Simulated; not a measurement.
# Th4Ge4, ωPBEh: a self-consistent calculation at fixed positions

Program: an electronic-structure code (development build), plane waves with its own PAW datasets. The cell is a known structure type with other elements put in, then strained and with its atoms displaced. It was generated, and needn't be a real material.

## Input

Lengths are in Å, energies in eV and positions fractional. Keys for the starting density, mixing and convergence are left out.

```yaml
crystal:
  lattice:
    - [4.665052, -0.025525, -0.078198]
    - [2.370605, -6.661683, -0.157609]
    - [0.11666, -0.118509, -6.874574]
  atoms:
    - { symbol: Th, position: [0.477094, 0.085213, 0.770907] }
    - { symbol: Th, position: [0.548357, 0.917031, 0.235489] }
    - { symbol: Ge, position: [0.095796, 0.806935, 0.958684] }
    - { symbol: Ge, position: [0.888256, 0.190982, 0.429911] }
    - { symbol: Ge, position: [0.878775, 0.192095, 0.057563] }
    - { symbol: Ge, position: [0.04102, 0.856388, 0.558565] }
    - { symbol: Th, position: [0.703136, 0.556167, 0.768566] }
    - { symbol: Th, position: [0.260425, 0.45342, 0.259511] }
kpoints:
  mp_grid: { grid: [3, 2, 2], shift: [0, 0, 0] }
magnetization:
  spin_polarized: false
scf:
  occupations: { method: cold, width: 0.0393 }
hamiltonian:
  pseudopotentials: { kind: paw }
  xc: wpbeh
basis:
  ecutwfc: 420
```

## Result

The hybrid ran on the mesh above. Its free energy and density were then corrected to a 4×3×3 mesh, by adding the change that a PBE run showed between the two meshes.

- Free energy: -70074.6735 eV per cell, -8759.3342 eV per atom (its zero depends on the PAW datasets)
- Valence electrons: 104
- k-points at the start of the run: 8
- Spin: not polarised

Electrons near each atom are the smooth valence density's integral over a sphere (radii in Å: Th 1.40, Ge 1.40). The spheres may overlap, only waves up to 11 Å⁻¹ are summed, and the values aren't ionic charges.

| Atom | Electrons |
|---|---|
| Th 1 | 8.52 |
| Th 2 | 8.53 |
| Ge 3 | 13.08 |
| Ge 4 | 13.14 |
| Ge 5 | 13.13 |
| Ge 6 | 13.08 |
| Th 7 | 8.37 |
| Th 8 | 8.41 |

Long-wave Fourier components of the smooth valence density, as its integral over the cell times exp(-iG·r), in electrons:

| h k l | d, Å | Re | Im |
|---|---|---|---|
| 0 0 1 | 6.869 | 3.50 | -2.21 |
| 0 1 0 | 6.646 | 20.1 | -1.43 |
| 0 1 1 | 4.861 | -13.9 | 2.46 |
| 0 1 -1 | 4.695 | 10.3 | 1.45 |
| 1 1 0 | 4.414 | 24.5 | 4.12 |
| 1 0 0 | 4.386 | 22.3 | 6.76 |
| 1 1 1 | 3.789 | -0.40 | -1.41 |
| 1 0 1 | 3.731 | -2.66 | -3.34 |
| 1 0 -1 | 3.663 | -2.78 | -0.09 |
| 1 1 -1 | 3.643 | 0.52 | 0.40 |
| 0 0 2 | 3.434 | 12.6 | 1.36 |
| 0 2 0 | 3.323 | -13.9 | 2.53 |
| 1 2 0 | 3.228 | -6.48 | 0.59 |
| 1 -1 0 | 3.195 | -7.81 | 0.84 |

This state isn't known to be the ground state.
